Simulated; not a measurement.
# Cs2Ni2Cl6, PBE: a self-consistent calculation at fixed positions

Program: an electronic-structure code (development build), plane waves with its own PAW datasets. The cell is disordered. It was generated, and needn't be a real material.

## Input

Lengths are in Å, energies in eV and positions fractional. Keys for the starting density, mixing and convergence are left out.

```yaml
crystal:
  lattice:
    - [5.105807, -0.148503, 0.403824]
    - [0.896406, 8.389485, 0.38702]
    - [-1.512389, 1.376623, 6.247419]
  atoms:
    - { symbol: Cs, position: [0.643784, 0.700496, 0.078192] }
    - { symbol: Cs, position: [0.6486, 0.099376, 0.318174] }
    - { symbol: Ni, position: [0.216298, 0.131655, 0.653556] }
    - { symbol: Ni, position: [0.172371, 0.479152, 0.469719] }
    - { symbol: Cl, position: [0.681573, 0.373021, 0.881947] }
    - { symbol: Cl, position: [0.153865, 0.280463, 0.931109] }
    - { symbol: Cl, position: [0.571426, 0.671658, 0.580177] }
    - { symbol: Cl, position: [0.119114, 0.563375, 0.871412] }
    - { symbol: Cl, position: [0.686645, 0.411005, 0.516057] }
    - { symbol: Cl, position: [0.059571, 0.761681, 0.544088] }
kpoints:
  mp_grid: { grid: [4, 3, 3], shift: [0.5, 0.0, 0.0] }
magnetization:
  spin_polarized: false
scf:
  occupations: { method: fermi_dirac }
  lower_state_search: "off"
hamiltonian:
  pseudopotentials: { kind: paw }
  xc: pbe
basis:
  ecutwfc: 420
```

## Result

- Free energy: -29494.2847 eV per cell, -2949.4285 eV per atom (its zero depends on the PAW datasets)
- Energy extrapolated to zero smearing: -29494.0293 eV per cell
- Valence electrons: 96
- k-points at the start of the run: 18
- Spin: not polarised

Electrons near each atom are the smooth valence density's integral over a sphere (radii in Å: Cs 1.40, Ni 1.38, Cl 1.28). The spheres may overlap, only waves up to 11 Å⁻¹ are summed, and the values aren't ionic charges.

| Atom | Electrons |
|---|---|
| Cs 1 | 6.71 |
| Cs 2 | 6.70 |
| Ni 3 | 16.98 |
| Ni 4 | 16.97 |
| Cl 5 | 6.23 |
| Cl 6 | 6.19 |
| Cl 7 | 6.22 |
| Cl 8 | 6.26 |
| Cl 9 | 6.25 |
| Cl 10 | 6.18 |

Long-wave Fourier components of the smooth valence density, as its integral over the cell times exp(-iG·r), in electrons:

| h k l | d, Å | Re | Im |
|---|---|---|---|
| 0 1 0 | 8.164 | -21.2 | -11.9 |
| 0 0 1 | 6.292 | -25.7 | 17.3 |
| 0 1 1 | 5.702 | 13.7 | 1.93 |
| 1 0 0 | 5.020 | 6.57 | -18.3 |
| 1 1 0 | 4.529 | -16.4 | -1.77 |
| 0 1 -1 | 4.483 | -3.35 | 1.31 |
| 1 0 -1 | 4.332 | -21.2 | 9.55 |
| 0 2 0 | 4.082 | 4.20 | -14.5 |
| 1 -1 0 | 4.061 | 6.63 | 3.72 |
| 1 -1 -1 | 3.931 | -10.9 | -13.6 |
| 0 2 1 | 3.885 | -6.49 | 0.00 |
| 1 1 -1 | 3.731 | -10.8 | -3.69 |
| 1 1 1 | 3.624 | 18.3 | -10.4 |
| 1 0 1 | 3.613 | 8.52 | 21.6 |

This state isn't known to be the ground state.
